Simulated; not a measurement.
# H3In12, PBE: a self-consistent calculation at fixed positions

Program: an electronic-structure code (development build), plane waves with its own PAW datasets. The cell is a known structure type with other elements put in, then strained and with its atoms displaced. It was generated, and needn't be a real material.

## Input

Lengths are in Å, energies in eV and positions fractional. Keys for the starting density, mixing and convergence are left out.

```yaml
crystal:
  lattice:
    - [5.960316, -0.019579, 0.009956]
    - [3.01321, -10.122244, -0.095068]
    - [1.052148, -0.061258, -5.830201]
  atoms:
    - { symbol: H, position: [0.261215, 0.27112, 0.182027] }
    - { symbol: H, position: [0.523195, 0.772012, 0.188145] }
    - { symbol: In, position: [0.239285, 0.98331, 0.001091] }
    - { symbol: H, position: [0.753917, 0.002038, 0.891761] }
    - { symbol: In, position: [0.566147, 0.009817, 0.41533] }
    - { symbol: In, position: [0.79598, 0.192593, 0.08181] }
    - { symbol: In, position: [0.077175, 0.771324, 0.056594] }
    - { symbol: In, position: [0.488621, 0.208263, 0.644618] }
    - { symbol: In, position: [0.667836, 0.758245, 0.674334] }
    - { symbol: In, position: [0.007834, 0.155368, 0.570886] }
    - { symbol: In, position: [0.159778, 0.856546, 0.561125] }
    - { symbol: In, position: [0.823569, 0.468781, 0.487446] }
    - { symbol: In, position: [0.296503, 0.531262, 0.446399] }
    - { symbol: In, position: [0.988697, 0.515582, 0.885859] }
    - { symbol: In, position: [0.521856, 0.511899, 0.866642] }
kpoints:
  mp_grid: { grid: [3, 2, 3], shift: [0.5, 0.5, 0.0] }
magnetization:
  spin_polarized: false
scf:
  occupations: { method: fermi_dirac }
  lower_state_search: "off"
hamiltonian:
  pseudopotentials: { kind: paw }
  xc: pbe
basis:
  ecutwfc: 420
```

## Result

- Free energy: -67214.3400 eV per cell, -4480.9560 eV per atom (its zero depends on the PAW datasets)
- Energy extrapolated to zero smearing: -67214.2533 eV per cell
- Valence electrons: 159
- k-points at the start of the run: 9
- Spin: not polarised

Electrons near each atom are the smooth valence density's integral over a sphere (radii in Å: H 0.66, In 1.40). The spheres may overlap, only waves up to 11 Å⁻¹ are summed, and the values aren't ionic charges.

| Atom | Electrons |
|---|---|
| H 1 | 0.50 |
| H 2 | 0.51 |
| In 3 | 11.44 |
| H 4 | 0.53 |
| In 5 | 11.52 |
| In 6 | 11.36 |
| In 7 | 11.42 |
| In 8 | 11.50 |
| In 9 | 11.42 |
| In 10 | 11.43 |
| In 11 | 11.41 |
| In 12 | 11.52 |
| In 13 | 11.40 |
| In 14 | 11.47 |
| In 15 | 11.53 |

Long-wave Fourier components of the smooth valence density, as its integral over the cell times exp(-iG·r), in electrons:

| h k l | d, Å | Re | Im |
|---|---|---|---|
| 0 1 0 | 10.111 | 1.17 | 3.15 |
| 0 0 1 | 5.831 | -14.7 | 22.1 |
| 1 1 0 | 5.639 | 13.3 | -3.76 |
| 1 0 0 | 5.630 | 4.81 | -0.42 |
| 0 1 1 | 5.095 | -4.42 | -4.06 |
| 0 2 0 | 5.055 | 15.9 | -10.0 |
| 0 1 -1 | 5.008 | 1.38 | 15.6 |
| 1 1 1 | 4.462 | 20.5 | -6.57 |
| 1 2 0 | 4.432 | 1.96 | -6.85 |
| 1 0 1 | 4.428 | 8.42 | -7.78 |
| 1 -1 0 | 4.419 | -15.6 | -13.9 |
| 0 2 1 | 3.858 | -0.56 | -4.14 |
| 1 2 1 | 3.806 | 5.80 | 1.89 |
| 0 2 -1 | 3.783 | -4.69 | 2.94 |

This state isn't known to be the ground state.
